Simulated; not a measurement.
# Ni4V2, PBE: a self-consistent calculation at fixed positions

Program: an electronic-structure code (development build), plane waves with its own PAW datasets. The cell is a known structure type with other elements put in, at an estimated volume. It was generated, and needn't be a real material.

## Input

Lengths are in Å, energies in eV and positions fractional. Keys for the starting density, mixing and convergence are left out.

```yaml
crystal:
  lattice:
    - [0.0, 3.259896, 3.259896]
    - [3.259896, 0.0, 3.259896]
    - [3.259896, 3.259896, 0.0]
  atoms:
    - { symbol: Ni, position: [0.625, 0.625, 0.625] }
    - { symbol: Ni, position: [0.125, 0.625, 0.625] }
    - { symbol: Ni, position: [0.625, 0.625, 0.125] }
    - { symbol: Ni, position: [0.625, 0.125, 0.625] }
    - { symbol: V, position: [0.0, 0.0, 0.0] }
    - { symbol: V, position: [0.25, 0.25, 0.25] }
kpoints:
  mp_grid: { grid: [5, 5, 5], shift: [0.0, 0.0, 0.0] }
magnetization:
  spin_polarized: false
scf:
  occupations: { method: fermi_dirac, width: 0.0361 }
  lower_state_search: "off"
hamiltonian:
  pseudopotentials: { kind: paw }
  xc: pbe
basis:
  ecutwfc: 420
```

## Result

- Free energy: -29183.9754 eV per cell, -4863.9959 eV per atom (its zero depends on the PAW datasets)
- Energy extrapolated to zero smearing: -29183.9472 eV per cell
- Valence electrons: 98
- k-points at the start of the run: 10
- Spin: not polarised

Electrons near each atom are the smooth valence density's integral over a sphere (radii in Å: Ni 1.38, V 1.40). The spheres may overlap, only waves up to 11 Å⁻¹ are summed, and the values aren't ionic charges.

| Atom | Electrons |
|---|---|
| Ni 1 | 18.19 |
| Ni 2 | 18.19 |
| Ni 3 | 18.19 |
| Ni 4 | 18.19 |
| V 5 | 12.32 |
| V 6 | 12.32 |

Long-wave Fourier components of the smooth valence density, as the integral over the cell of the density times exp(-iG·r), in electrons:

| h k l | d, Å | Re | Im |
|---|---|---|---|
| 0 0 1 | 3.764 | -11.5 | 11.5 |
| 0 1 0 | 3.764 | -11.5 | 11.5 |
| 1 0 0 | 3.764 | -11.5 | 11.5 |
| 1 1 1 | 3.764 | -11.5 | -11.5 |
| 0 1 -1 | 2.305 | 13.2 | 0.00 |
| 1 0 -1 | 2.305 | 13.2 | 0.00 |
| 1 1 2 | 2.305 | 13.2 | 0.00 |
| 1 -1 0 | 2.305 | 13.2 | 0.00 |
| 1 2 1 | 2.305 | 13.2 | 0.00 |
| 2 1 1 | 2.305 | 13.2 | 0.00 |
| 0 1 2 | 1.966 | 20.0 | 20.0 |
| 0 2 1 | 1.966 | 20.0 | 20.0 |
| 1 0 2 | 1.966 | 20.0 | 20.0 |
| 1 1 -1 | 1.966 | 20.0 | -20.0 |

This state isn't known to be the ground state. Spin polarisation was switched off, and a magnetic state may lie much lower.
